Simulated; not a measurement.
# Tl5I2O2, a composed functional: a self-consistent calculation at fixed positions

Program: an electronic-structure code (development build), plane waves with its own PAW datasets. The cell is a crystal's, with a point defect. It was generated, and needn't be a real material.

## Input

Lengths are in Å, energies in eV and positions fractional. Keys for the starting density, mixing and convergence are left out.

```yaml
crystal:
  lattice:
    - [3.682369, 6.380826, -6.5e-05]
    - [-3.683819, 6.381663, -0.000104]
    - [3.4e-05, -8.7e-05, 6.556903]
  atoms:
    - { symbol: Tl, position: [0.150246, 0.148726, 0.251008] }
    - { symbol: Tl, position: [0.833895, 0.319433, 0.747126] }
    - { symbol: Tl, position: [0.825688, 0.883407, 0.75311] }
    - { symbol: Tl, position: [0.159849, 0.674069, 0.263275] }
    - { symbol: Tl, position: [0.327121, 0.83713, 0.755] }
    - { symbol: I, position: [0.665455, 0.633489, 0.288013] }
    - { symbol: I, position: [0.293067, 0.376278, 0.749633] }
    - { symbol: O, position: [0.034666, 0.016604, 0.015495] }
    - { symbol: O, position: [0.96333, 0.999655, 0.500261] }
kpoints:
  mp_grid: { grid: [3, 3, 3], shift: [0.0, 0.0, 0.0] }
magnetization:
  spin_polarized: false
scf:
  occupations: { method: fermi_dirac, width: 0.1384 }
  lower_state_search: "off"
hamiltonian:
  pseudopotentials: { kind: paw }
  xc: { exchange: r2scan, correlation: pbe }
basis:
  ecutwfc: 500
```

## Result

- Free energy: -73475.4651 eV per cell, -8163.9406 eV per atom (its zero depends on the PAW datasets)
- Energy extrapolated to zero smearing: -73475.3244 eV per cell
- Valence electrons: 111
- k-points at the start of the run: 14
- Spin: not polarised

Electrons near each atom are the smooth valence density's integral over a sphere (radii in Å: Tl 1.40, I 1.40, O 0.95). The spheres may overlap, only waves up to 11 Å⁻¹ are summed, and the values aren't ionic charges.

| Atom | Electrons |
|---|---|
| Tl 1 | 11.17 |
| Tl 2 | 11.13 |
| Tl 3 | 11.15 |
| Tl 4 | 11.11 |
| Tl 5 | 11.14 |
| I 6 | 15.06 |
| I 7 | 15.07 |
| O 8 | 5.53 |
| O 9 | 5.49 |

Long-wave Fourier components of the smooth valence density, as its integral over the cell times exp(-iG·r), in electrons:

| h k l | d, Å | Re | Im |
|---|---|---|---|
| 0 0 1 | 6.557 | -4.28 | 10.9 |
| 1 1 0 | 6.381 | 10.6 | -10.5 |
| 0 1 0 | 6.380 | 1.51 | 7.72 |
| 1 0 0 | 6.379 | 17.4 | -9.97 |
| 1 1 -1 | 4.573 | 18.5 | -3.47 |
| 1 1 1 | 4.573 | -17.7 | 2.44 |
| 0 1 -1 | 4.573 | -10.9 | -8.30 |
| 0 1 1 | 4.573 | 16.5 | 2.37 |
| 1 0 -1 | 4.572 | 1.19 | -1.06 |
| 1 0 1 | 4.572 | 0.84 | -8.10 |
| 1 2 0 | 3.684 | 8.75 | 1.42 |
| 2 1 0 | 3.684 | 24.3 | 4.92 |
| 1 -1 0 | 3.683 | 23.1 | 6.60 |
| 0 0 2 | 3.279 | -48.7 | 5.97 |

This state isn't known to be the ground state.
